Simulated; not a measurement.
# TlNbF4, LDA +U with spin-orbit coupling: a self-consistent calculation at fixed positions

Program: an electronic-structure code (development build), plane waves with its own PAW datasets. The cell is a known structure type with other elements put in, then strained and with its atoms displaced. It was generated, and needn't be a real material.

## Input

Lengths are in Å, energies in eV and positions fractional. Keys for the starting density, mixing and convergence are left out.

```yaml
crystal:
  lattice:
    - [3.620443, 0.000133, 0.00058]
    - [0.000133, 3.620758, 0.000302]
    - [0.001019, 0.00053, 6.362728]
  atoms:
    - { symbol: Tl, position: [0.542888, 0.518307, 0.503059] }
    - { symbol: Nb, position: [0.049262, 0.00343, 0.990821], spin: 1, spin_axis: [0.00016, 8.0e-05, 1.0] }
    - { symbol: F, position: [0.509652, 0.997255, 0.000254] }
    - { symbol: F, position: [0.027884, 0.46523, 0.032133] }
    - { symbol: F, position: [0.001951, 0.970122, 0.275621] }
    - { symbol: F, position: [0.990476, 0.96999, 0.72987] }
kpoints:
  mp_grid: { grid: [5, 5, 3], shift: [0.0, 0.0, 0.5] }
magnetization:
  noncollinear: true
  spin_orbit: true
scf:
  occupations: { method: fermi_dirac, width: 0.0274 }
hamiltonian:
  pseudopotentials: { kind: paw_fr }
  xc: lda
  hubbard:
    sites: [{ species: Nb, l: d, u_eff: 0.82 }]
    projectors: all-electron-ortho-atomic
basis:
  ecutwfc: 420
```

## Result

- Free energy: -18795.9590 eV per cell, -3132.6598 eV per atom (its zero depends on the PAW datasets)
- Energy extrapolated to zero smearing: -18795.9516 eV per cell
- Valence electrons: 54
- k-points at the start of the run: 75
- Spin: spinor wavefunctions
- Total spin moment of the cell: about (0.0, 0.0, 0.1) μB

Electrons near each atom are the smooth valence density's integral over a sphere (radii in Å: Tl 1.40, Nb 1.40, F 0.96). The spheres may overlap, only waves up to 11 Å⁻¹ are summed, and the values aren't ionic charges. The spin moments are the program's own, under a smooth weight round each atom that overlaps its neighbours', so an atom can show some of a neighbour's spin and they needn't add up to the total.

| Atom | Electrons | Spin moment (x, y, z), μB |
|---|---|---|
| Tl 1 | 11.25 | 0.01, 0.00, 0.01 |
| Nb 2 | 14.72 | 0.01, 0.00, 0.01 |
| F 3 | 7.04 | 0.00, 0.00, 0.00 |
| F 4 | 7.00 | 0.00, 0.00, 0.00 |
| F 5 | 6.79 | 0.00, 0.00, 0.01 |
| F 6 | 6.89 | 0.00, 0.00, 0.01 |

Eigenvalues of the Hubbard occupation matrices (spin and orbital together):

- Nb 2 4d: 0.26 0.26 0.27 0.27 0.28 0.28 0.30 0.31 0.55 0.55

Long-wave Fourier components of the smooth valence density, as its integral over the cell times exp(-iG·r), in electrons:

| h k l | d, Å | Re | Im |
|---|---|---|---|
| 0 0 1 | 6.363 | 10.8 | -0.51 |
| 0 1 0 | 3.621 | 11.5 | 1.79 |
| 1 0 0 | 3.620 | 11.4 | -0.64 |
| 0 0 2 | 3.181 | 14.5 | -1.28 |
| 1 0 1 | 3.147 | 11.5 | -5.59 |
| 0 1 1 | 3.147 | 12.8 | -1.02 |
| 0 1 -1 | 3.147 | 13.2 | -3.66 |
| 1 0 -1 | 3.146 | 12.5 | -3.83 |
| 1 1 0 | 2.560 | 10.4 | -1.92 |
| 1 -1 0 | 2.560 | 11.3 | -1.82 |
| 1 0 2 | 2.390 | -9.49 | -1.60 |
| 0 1 2 | 2.390 | -8.73 | 0.85 |
| 0 1 -2 | 2.390 | -7.95 | -5.00 |
| 1 0 -2 | 2.389 | -9.51 | -0.18 |

This state isn't known to be the ground state.
